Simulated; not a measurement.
# BSb, PBE: a self-consistent calculation at fixed positions

Program: an electronic-structure code (development build), plane waves with its own PAW datasets. The cell is a known structure type with other elements put in, at an estimated volume. It was generated, and needn't be a real material.

## Input

Lengths are in Å, energies in eV and positions fractional. Keys for the starting density, mixing and convergence are left out.

```yaml
crystal:
  lattice:
    - [0.0, 2.675915, 2.675915]
    - [2.675915, 0.0, 2.675915]
    - [2.675915, 2.675915, 0.0]
  atoms:
    - { symbol: B, position: [0.0, 0.0, 0.0] }
    - { symbol: Sb, position: [0.5, 0.5, 0.5] }
kpoints:
  mp_grid: { grid: [6, 6, 6], shift: [0.0, 0.0, 0.0] }
magnetization:
  spin_polarized: false
scf:
  occupations: { method: fermi_dirac }
  lower_state_search: "off"
hamiltonian:
  pseudopotentials: { kind: paw }
  xc: pbe
basis:
  ecutwfc: 420
```

## Result

- Free energy: -6638.1315 eV per cell, -3319.0658 eV per atom (its zero depends on the PAW datasets)
- Energy extrapolated to zero smearing: -6638.1105 eV per cell
- Valence electrons: 18
- k-points at the start of the run: 16
- Spin: not polarised

Electrons near each atom are the smooth valence density's integral over a sphere (radii in Å: B 1.15, Sb 1.40). The spheres may overlap, only waves up to 11 Å⁻¹ are summed, and the values aren't ionic charges.

| Atom | Electrons |
|---|---|
| B 1 | 2.32 |
| Sb 2 | 12.93 |

Long-wave Fourier components of the smooth valence density, as the integral over the cell of the density times exp(-iG·r), in electrons:

| h k l | d, Å | Re | Im |
|---|---|---|---|
| 0 0 1 | 3.090 | -7.66 | 0.00 |
| 0 1 0 | 3.090 | -7.66 | 0.00 |
| 1 0 0 | 3.090 | -7.66 | 0.00 |
| 1 1 1 | 3.090 | -7.66 | 0.00 |
| 0 1 1 | 2.676 | 9.00 | 0.00 |
| 1 0 1 | 2.676 | 9.00 | 0.00 |
| 1 1 0 | 2.676 | 9.00 | 0.00 |
| 0 1 -1 | 1.892 | 5.75 | 0.00 |
| 1 0 -1 | 1.892 | 5.75 | 0.00 |
| 1 1 2 | 1.892 | 5.75 | 0.00 |
| 1 2 1 | 1.892 | 5.75 | 0.00 |
| 1 -1 0 | 1.892 | 5.75 | 0.00 |
| 2 1 1 | 1.892 | 5.75 | 0.00 |
| 1 1 -1 | 1.614 | -4.34 | 0.00 |

This state isn't known to be the ground state.
